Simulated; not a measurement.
# Co4Se8, PBE: a self-consistent calculation at fixed positions

Program: an electronic-structure code (development build), plane waves with its own PAW datasets. The cell matches entry 9012536 of the Crystallography Open Database, at 1.007 times its volume per atom.

## Input

Lengths are in Å, energies in eV and positions fractional. Keys for the starting density, mixing and convergence are left out.

```yaml
crystal:
  lattice:
    - [5.873464, 0.0, 0.0]
    - [0.0, 5.873464, 0.0]
    - [0.0, 0.0, 5.873464]
  atoms:
    - { symbol: Co, position: [0.0, 0.0, 0.0] }
    - { symbol: Co, position: [0.5, 0.0, 0.5] }
    - { symbol: Co, position: [0.5, 0.5, 0.0] }
    - { symbol: Co, position: [0.0, 0.5, 0.5] }
    - { symbol: Se, position: [0.3795, 0.3795, 0.3795] }
    - { symbol: Se, position: [0.1205, 0.6205, 0.8795] }
    - { symbol: Se, position: [0.8795, 0.1205, 0.6205] }
    - { symbol: Se, position: [0.6205, 0.8795, 0.1205] }
    - { symbol: Se, position: [0.6205, 0.6205, 0.6205] }
    - { symbol: Se, position: [0.8795, 0.3795, 0.1205] }
    - { symbol: Se, position: [0.1205, 0.8795, 0.3795] }
    - { symbol: Se, position: [0.3795, 0.1205, 0.8795] }
kpoints:
  mp_grid: { grid: [3, 3, 3], shift: [0.5, 0.5, 0.5] }
magnetization:
  spin_polarized: false
scf:
  occupations: { method: fermi_dirac }
  lower_state_search: "off"
hamiltonian:
  pseudopotentials: { kind: paw }
  xc: pbe
basis:
  ecutwfc: 420
```

## Result

- Free energy: -64260.5183 eV per cell, -5355.0432 eV per atom (its zero depends on the PAW datasets)
- Energy extrapolated to zero smearing: -64260.3394 eV per cell
- Valence electrons: 196
- k-points at the start of the run: 4
- Spin: not polarised

Electrons near each atom are the smooth valence density's integral over a sphere (radii in Å: Co 1.39, Se 1.40). The spheres may overlap, only waves up to 11 Å⁻¹ are summed, and the values aren't ionic charges.

| Atom | Electrons |
|---|---|
| Co 1 | 16.85 |
| Co 2 | 16.85 |
| Co 3 | 16.85 |
| Co 4 | 16.85 |
| Se 5 | 15.07 |
| Se 6 | 15.07 |
| Se 7 | 15.07 |
| Se 8 | 15.07 |
| Se 9 | 15.07 |
| Se 10 | 15.07 |
| Se 11 | 15.07 |
| Se 12 | 15.07 |

Long-wave Fourier components of the smooth valence density, as its integral over the cell times exp(-iG·r), in electrons:

| h k l | d, Å | Re | Im |
|---|---|---|---|
| 1 1 1 | 3.391 | 17.8 | 0.00 |
| 1 1 -1 | 3.391 | 17.8 | 0.00 |
| 1 -1 1 | 3.391 | 17.8 | 0.00 |
| 1 -1 -1 | 3.391 | 17.8 | 0.00 |
| 0 0 2 | 2.937 | 54.7 | 0.00 |
| 0 2 0 | 2.937 | 54.7 | 0.00 |
| 2 0 0 | 2.937 | 54.7 | 0.00 |
| 0 2 1 | 2.627 | 54.1 | 0.00 |
| 0 2 -1 | 2.627 | -54.1 | 0.00 |
| 1 0 2 | 2.627 | 54.1 | 0.00 |
| 1 0 -2 | 2.627 | -54.1 | 0.00 |
| 2 1 0 | 2.627 | 54.1 | 0.00 |
| 2 -1 0 | 2.627 | -54.1 | 0.00 |
| 1 1 2 | 2.398 | -36.7 | 0.00 |

This state isn't known to be the ground state.
